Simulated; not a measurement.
# Ni2F4, PBEsol: a self-consistent calculation at fixed positions

Program: an electronic-structure code (development build), plane waves with its own PAW datasets. The cell is a known structure type with other elements put in, at an estimated volume. It was generated, and needn't be a real material.

## Input

Lengths are in Å, energies in eV and positions fractional. Keys for the starting density, mixing and convergence are left out.

```yaml
crystal:
  lattice:
    - [4.72051069, 0.0, 0.0]
    - [0.0, 4.72051069, 0.0]
    - [0.0, 0.0, 3.10303562]
  atoms:
    - { symbol: Ni, position: [0.0, 0.0, 0.0], spin: 2.0 }
    - { symbol: Ni, position: [0.5, 0.5, 0.5], spin: -2.0 }
    - { symbol: F, position: [0.304, 0.304, 0.0] }
    - { symbol: F, position: [0.696, 0.696, 0.0] }
    - { symbol: F, position: [0.804, 0.196, 0.5] }
    - { symbol: F, position: [0.196, 0.804, 0.5] }
kpoints:
  mp_grid: { grid: [4, 4, 6], shift: [0.5, 0.5, 0.5] }
magnetization:
  spin_polarized: true
scf:
  occupations: { method: gaussian, width: 0.0179 }
hamiltonian:
  pseudopotentials: { kind: paw }
  xc: pbesol
basis:
  ecutwfc: 420
```

## Result

- Free energy: -14810.2773 eV per cell, -2468.3796 eV per atom (its zero depends on the PAW datasets)
- Energy extrapolated to zero smearing: -14810.2773 eV per cell
- Valence electrons: 64
- k-points at the start of the run: 18
- Spin: collinear
- Total spin moment of the cell: about 0.0 μB

Electrons near each atom are the smooth valence density's integral over a sphere (radii in Å: Ni 1.38, F 0.96). The spheres may overlap, only waves up to 11 Å⁻¹ are summed, and the values aren't ionic charges. The spin moments are the program's own, from other spheres that don't overlap.

| Atom | Electrons | Spin moment, μB |
|---|---|---|
| Ni 1 | 17.56 | 1.59 |
| Ni 2 | 17.56 | -1.59 |
| F 3 | 6.70 | -0.05 |
| F 4 | 6.70 | -0.05 |
| F 5 | 6.70 | 0.05 |
| F 6 | 6.70 | 0.05 |

Long-wave Fourier components of the smooth valence density, as its integral over the cell times exp(-iG·r), in electrons:

| h k l | d, Å | Re | Im |
|---|---|---|---|
| 1 1 0 | 3.338 | 30.5 | 0.00 |
| 1 -1 0 | 3.338 | 30.5 | 0.00 |
| 0 1 1 | 2.593 | 18.3 | 0.00 |
| 0 1 -1 | 2.593 | 18.3 | 0.00 |
| 1 0 1 | 2.593 | 18.3 | 0.00 |
| 1 0 -1 | 2.593 | 18.3 | 0.00 |
| 0 2 0 | 2.360 | 9.25 | 0.00 |
| 2 0 0 | 2.360 | 9.25 | 0.00 |
| 1 1 1 | 2.273 | -16.0 | 0.00 |
| 1 1 -1 | 2.273 | -16.0 | 0.00 |
| 1 -1 1 | 2.273 | 16.0 | 0.00 |
| 1 -1 -1 | 2.273 | 16.0 | 0.00 |
| 1 2 0 | 2.111 | 9.93 | 0.00 |
| 1 -2 0 | 2.111 | -9.93 | 0.00 |

This state isn't known to be the ground state.
